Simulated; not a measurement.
# S6Ba2Ag2Er2, PBE: a self-consistent calculation at fixed positions

Program: an electronic-structure code (development build), plane waves with its own PAW datasets. The cell is strained, with displaced atoms. It was generated, and needn't be a real material.

## Input

Lengths are in Å, energies in eV and positions fractional. Keys for the starting density, mixing and convergence are left out.

```yaml
crystal:
  lattice:
    - [-0.000437, 4.000902, 0.000424]
    - [8.641286, -2.001396, 0.000487]
    - [1.940204, -0.001087, -8.257674]
  atoms:
    - { symbol: S, position: [0.486415, 0.003775, 0.486079] }
    - { symbol: S, position: [0.6978, 0.350268, 0.701483] }
    - { symbol: S, position: [0.323099, 0.628163, 0.280663] }
    - { symbol: S, position: [0.975152, 0.995321, 0.009543] }
    - { symbol: S, position: [0.348046, 0.648911, 0.879768] }
    - { symbol: S, position: [0.67314, 0.346721, 0.145298] }
    - { symbol: Ba, position: [0.158628, 0.273371, 0.454927] }
    - { symbol: Ba, position: [0.876265, 0.753284, 0.55635] }
    - { symbol: Ag, position: [0.498728, 0.045425, 0.773503] }
    - { symbol: Ag, position: [0.472732, 0.958465, 0.212414] }
    - { symbol: Er, position: [0.140153, 0.330784, 0.926413] }
    - { symbol: Er, position: [0.85894, 0.679693, 0.080115] }
kpoints:
  mp_grid: { grid: [5, 2, 2], shift: [0.0, 0.0, 0.5] }
magnetization:
  spin_polarized: false
scf:
  occupations: { method: fermi_dirac }
  lower_state_search: "off"
hamiltonian:
  pseudopotentials: { kind: paw }
  xc: pbe
basis:
  ecutwfc: 420
```

## Result

- Free energy: -56682.0085 eV per cell, -4723.5007 eV per atom (its zero depends on the PAW datasets)
- Energy extrapolated to zero smearing: -56681.4230 eV per cell
- Valence electrons: 138
- k-points at the start of the run: 10
- Spin: not polarised

Electrons near each atom are the smooth valence density's integral over a sphere (radii in Å: S 1.32, Ba 1.40, Ag 1.40, Er 1.40). The spheres may overlap, only waves up to 11 Å⁻¹ are summed, and the values aren't ionic charges.

| Atom | Electrons |
|---|---|
| S 1 | 5.49 |
| S 2 | 5.41 |
| S 3 | 5.40 |
| S 4 | 5.35 |
| S 5 | 5.39 |
| S 6 | 5.34 |
| Ba 7 | 7.42 |
| Ba 8 | 7.40 |
| Ag 9 | 17.98 |
| Ag 10 | 18.04 |
| Er 11 | 19.98 |
| Er 12 | 20.09 |

Long-wave Fourier components of the smooth valence density, as the integral over the cell of the density times exp(-iG·r), in electrons:

| h k l | d, Å | Re | Im |
|---|---|---|---|
| 0 1 0 | 8.412 | 12.2 | -0.27 |
| 0 0 1 | 8.258 | 31.7 | -1.44 |
| 0 1 1 | 6.710 | 10.9 | 2.33 |
| 0 1 -1 | 5.316 | -31.9 | 1.39 |
| 0 2 0 | 4.206 | -0.79 | 2.31 |
| 0 2 1 | 4.151 | -3.14 | -0.87 |
| 0 0 2 | 4.129 | 0.41 | -4.34 |
| 0 1 2 | 4.095 | 1.58 | -2.53 |
| 1 -1 0 | 3.893 | -14.6 | -1.87 |
| 1 0 0 | 3.892 | -8.63 | -2.56 |
| 1 -1 -1 | 3.595 | 10.8 | 2.42 |
| 1 0 1 | 3.595 | 17.6 | 0.29 |
| 1 0 -1 | 3.451 | 6.84 | 0.11 |
| 1 -1 1 | 3.451 | 0.28 | 1.55 |

This state isn't known to be the ground state. Spin polarisation was switched off, and a magnetic state may lie much lower.
